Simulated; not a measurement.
# Fe2Si2Au6, a composed functional: a self-consistent calculation at fixed positions

Program: an electronic-structure code (development build), plane waves with its own PAW datasets. The cell is a known structure type with other elements put in, at an estimated volume. It was generated, and needn't be a real material.

## Input

Lengths are in Å, energies in eV and positions fractional. Keys for the starting density, mixing and convergence are left out.

```yaml
crystal:
  lattice:
    - [0.0, 6.627208, 0.0]
    - [6.098531, -3.313604, 0.0]
    - [0.0, 0.0, -3.018416]
  atoms:
    - { symbol: Fe, position: [0.5, 0.5, 0.0] }
    - { symbol: Fe, position: [0.0, 0.5, 0.0] }
    - { symbol: Si, position: [0.0, 0.0, 0.0] }
    - { symbol: Si, position: [0.5, 0.0, 0.5] }
    - { symbol: Au, position: [0.702, 0.0, 0.0] }
    - { symbol: Au, position: [0.298, 0.0, 0.0] }
    - { symbol: Au, position: [0.336, 0.672, 0.5] }
    - { symbol: Au, position: [0.664, 0.328, 0.5] }
    - { symbol: Au, position: [0.115, 0.23, 0.5] }
    - { symbol: Au, position: [0.885, 0.77, 0.5] }
kpoints:
  mp_grid: { grid: [2, 2, 4], shift: [0, 0, 0] }
magnetization:
  spin_polarized: false
scf:
  occupations: { method: gaussian, width: 0.1911 }
hamiltonian:
  pseudopotentials: { kind: paw }
  xc:
    exchange: pbe
    correlation: pbe
    exx: { coeff: 0.19, omega: 0.134 }
basis:
  ecutwfc: 420
```

## Result

The hybrid ran on the mesh above. Its free energy and density were then corrected to a 3×3×6 mesh, by adding the change that a PBE run showed between the two meshes.

- Free energy: -89110.4768 eV per cell, -8911.0477 eV per atom (its zero depends on the PAW datasets)
- Valence electrons: 154
- k-points at the start of the run: 9
- Spin: not polarised

Electrons near each atom are the smooth valence density's integral over a sphere (radii in Å: Fe 1.40, Si 1.40, Au 1.40). The spheres may overlap, only waves up to 11 Å⁻¹ are summed, and the values aren't ionic charges.

| Atom | Electrons |
|---|---|
| Fe 1 | 16.01 |
| Fe 2 | 16.01 |
| Si 3 | 8.41 |
| Si 4 | 8.82 |
| Au 5 | 19.22 |
| Au 6 | 19.22 |
| Au 7 | 18.65 |
| Au 8 | 18.65 |
| Au 9 | 18.71 |
| Au 10 | 18.71 |

Long-wave Fourier components of the smooth valence density, as its integral over the cell times exp(-iG·r), in electrons:

| h k l | d, Å | Re | Im |
|---|---|---|---|
| 0 1 0 | 6.098 | -1.58 | 0.00 |
| 1 0 0 | 5.823 | -2.03 | 0.00 |
| 1 -1 0 | 5.823 | -2.03 | 0.00 |
| 1 1 0 | 3.466 | 3.79 | 0.00 |
| 1 -2 0 | 3.466 | 3.79 | 0.00 |
| 2 -1 0 | 3.314 | 8.42 | 0.00 |
| 0 2 0 | 3.049 | 13.1 | 0.00 |
| 0 0 1 | 3.018 | -0.45 | 0.00 |
| 2 0 0 | 2.912 | -1.60 | 0.00 |
| 2 -2 0 | 2.912 | -1.60 | 0.00 |
| 0 1 1 | 2.705 | 6.80 | 0.00 |
| 0 1 -1 | 2.705 | 6.80 | 0.00 |
| 1 0 1 | 2.680 | -9.49 | 0.00 |
| 1 0 -1 | 2.680 | -9.49 | 0.00 |

This state isn't known to be the ground state.
